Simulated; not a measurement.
# O3LaV, r2SCANh: a self-consistent calculation at fixed positions

Program: an electronic-structure code (development build), plane waves with its own PAW datasets. The cell is strained, with displaced atoms. It was generated, and needn't be a real material.

## Input

Lengths are in Å, energies in eV and positions fractional. Keys for the starting density, mixing and convergence are left out.

```yaml
crystal:
  lattice:
    - [3.895884, -0.025285, -0.025279]
    - [-0.025285, 3.971984, 0.029005]
    - [-0.025279, 0.029005, 3.944566]
  atoms:
    - { symbol: O, position: [0.512968, 0.504179, 0.999307] }
    - { symbol: O, position: [0.008037, 0.492741, 0.493812] }
    - { symbol: O, position: [0.495003, 0.994735, 0.49975] }
    - { symbol: La, position: [0.002849, 0.991113, 0.001614] }
    - { symbol: V, position: [0.498044, 0.507368, 0.49814], spin: 2.0 }
kpoints:
  mp_grid: { grid: [5, 5, 5], shift: [0, 0, 0] }
magnetization:
  spin_polarized: true
scf:
  occupations: { method: cold, width: 0.0214 }
hamiltonian:
  pseudopotentials: { kind: paw }
  xc: r2scanh
basis:
  ecutwfc: 500
```

## Result

- Free energy: -10894.5839 eV per cell, -2178.9168 eV per atom (its zero depends on the PAW datasets)
- Energy extrapolated to zero smearing: -10894.5839 eV per cell
- Valence electrons: 42
- k-points at the start of the run: 63
- Spin: collinear
- Total spin moment of the cell: about 2.0 μB

Electrons near each atom are the smooth valence density's integral over a sphere (radii in Å: O 0.95, La 1.40, V 1.40). The spheres may overlap, only waves up to 11 Å⁻¹ are summed, and the values aren't ionic charges. The spin moments are the program's own, from other spheres that don't overlap.

| Atom | Electrons | Spin moment, μB |
|---|---|---|
| O 1 | 5.78 | 0.02 |
| O 2 | 5.79 | 0.02 |
| O 3 | 5.78 | 0.03 |
| La 4 | 8.01 | 0.03 |
| V 5 | 13.20 | 1.44 |

Long-wave Fourier components of the smooth valence density, as the integral over the cell of the density times exp(-iG·r), in electrons:

| h k l | d, Å | Re | Im |
|---|---|---|---|
| 0 1 0 | 3.971 | -9.13 | 0.85 |
| 0 0 1 | 3.944 | -9.14 | -0.36 |
| 1 0 0 | 3.895 | -9.15 | -0.22 |
| 0 1 1 | 2.819 | 7.10 | 0.20 |
| 1 -1 0 | 2.799 | 7.04 | 0.40 |
| 1 0 -1 | 2.789 | 7.04 | 0.88 |
| 0 1 -1 | 2.778 | 6.85 | -0.20 |
| 1 1 0 | 2.763 | 6.82 | -0.86 |
| 1 0 1 | 2.754 | 6.83 | 0.62 |
| 1 -1 -1 | 2.304 | 6.47 | -1.19 |
| 1 1 1 | 2.264 | 6.32 | 0.20 |
| 1 1 -1 | 2.262 | 6.32 | 0.07 |
| 1 -1 1 | 2.262 | 6.35 | -1.04 |
| 0 2 0 | 1.986 | 16.0 | -0.05 |

This state isn't known to be the ground state. A hybrid can settle in a wrong state on a partly filled d or f shell, so these values are doubtful.
